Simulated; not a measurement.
# As3F3N, revPBE: a self-consistent calculation at fixed positions

Program: an electronic-structure code (development build), plane waves with its own PAW datasets. The cell is a crystal's, with a point defect. It was generated, and needn't be a real material.

## Input

Lengths are in Å, energies in eV and positions fractional. Keys for the starting density, mixing and convergence are left out.

```yaml
crystal:
  lattice:
    - [4.514529, 0.028078, -0.018862]
    - [0.028078, 4.458329, -0.02405]
    - [-0.018862, -0.02405, 4.612353]
  atoms:
    - { symbol: As, position: [0.988427, 0.516585, 0.501972] }
    - { symbol: F, position: [0.488114, 0.003267, 0.488288] }
    - { symbol: As, position: [0.494322, 0.50575, 0.984857] }
    - { symbol: "N", position: [0.510914, 0.495057, 0.500875] }
    - { symbol: As, position: [0.491055, 0.996433, 0.984883] }
    - { symbol: F, position: [0.010394, 0.497295, 0.016864] }
    - { symbol: F, position: [0.990306, 0.990195, 0.497946] }
kpoints:
  mp_grid: { grid: [4, 4, 4], shift: [0.0, 0.5, 0.5] }
magnetization:
  spin_polarized: false
scf:
  occupations: { method: cold, width: 0.0217 }
  lower_state_search: "off"
hamiltonian:
  pseudopotentials: { kind: paw }
  xc: revpbe
basis:
  ecutwfc: 420
```

## Result

- Free energy: -17386.3302 eV per cell, -2483.7615 eV per atom (its zero depends on the PAW datasets)
- Energy extrapolated to zero smearing: -17386.3300 eV per cell
- Valence electrons: 71
- k-points at the start of the run: 32
- Spin: not polarised

Electrons near each atom are the smooth valence density's integral over a sphere (radii in Å: As 1.40, F 0.96, N 1.02). The spheres may overlap, only waves up to 11 Å⁻¹ are summed, and the values aren't ionic charges.

| Atom | Electrons |
|---|---|
| As 1 | 13.61 |
| F 2 | 6.61 |
| As 3 | 14.29 |
| N 4 | 4.54 |
| As 5 | 14.17 |
| F 6 | 6.68 |
| F 7 | 6.66 |

Long-wave Fourier components of the smooth valence density, as its integral over the cell times exp(-iG·r), in electrons:

| h k l | d, Å | Re | Im |
|---|---|---|---|
| 0 0 1 | 4.612 | 1.70 | 1.30 |
| 1 0 0 | 4.514 | -10.2 | -0.45 |
| 0 1 0 | 4.458 | -9.57 | 1.99 |
| 1 0 -1 | 3.239 | -22.0 | -0.10 |
| 0 1 -1 | 3.222 | -2.87 | -0.61 |
| 1 0 1 | 3.213 | -21.8 | -4.30 |
| 1 1 0 | 3.192 | -12.2 | 0.00 |
| 0 1 1 | 3.189 | -3.05 | -0.69 |
| 1 -1 0 | 3.152 | -12.0 | -1.78 |
| 1 1 -1 | 2.641 | 1.04 | -1.75 |
| 1 1 1 | 2.608 | 1.19 | -0.29 |
| 1 -1 1 | 2.605 | 0.90 | 3.78 |
| 1 -1 -1 | 2.600 | 0.92 | 2.34 |
| 0 0 2 | 2.306 | 40.6 | 2.71 |

This state isn't known to be the ground state.
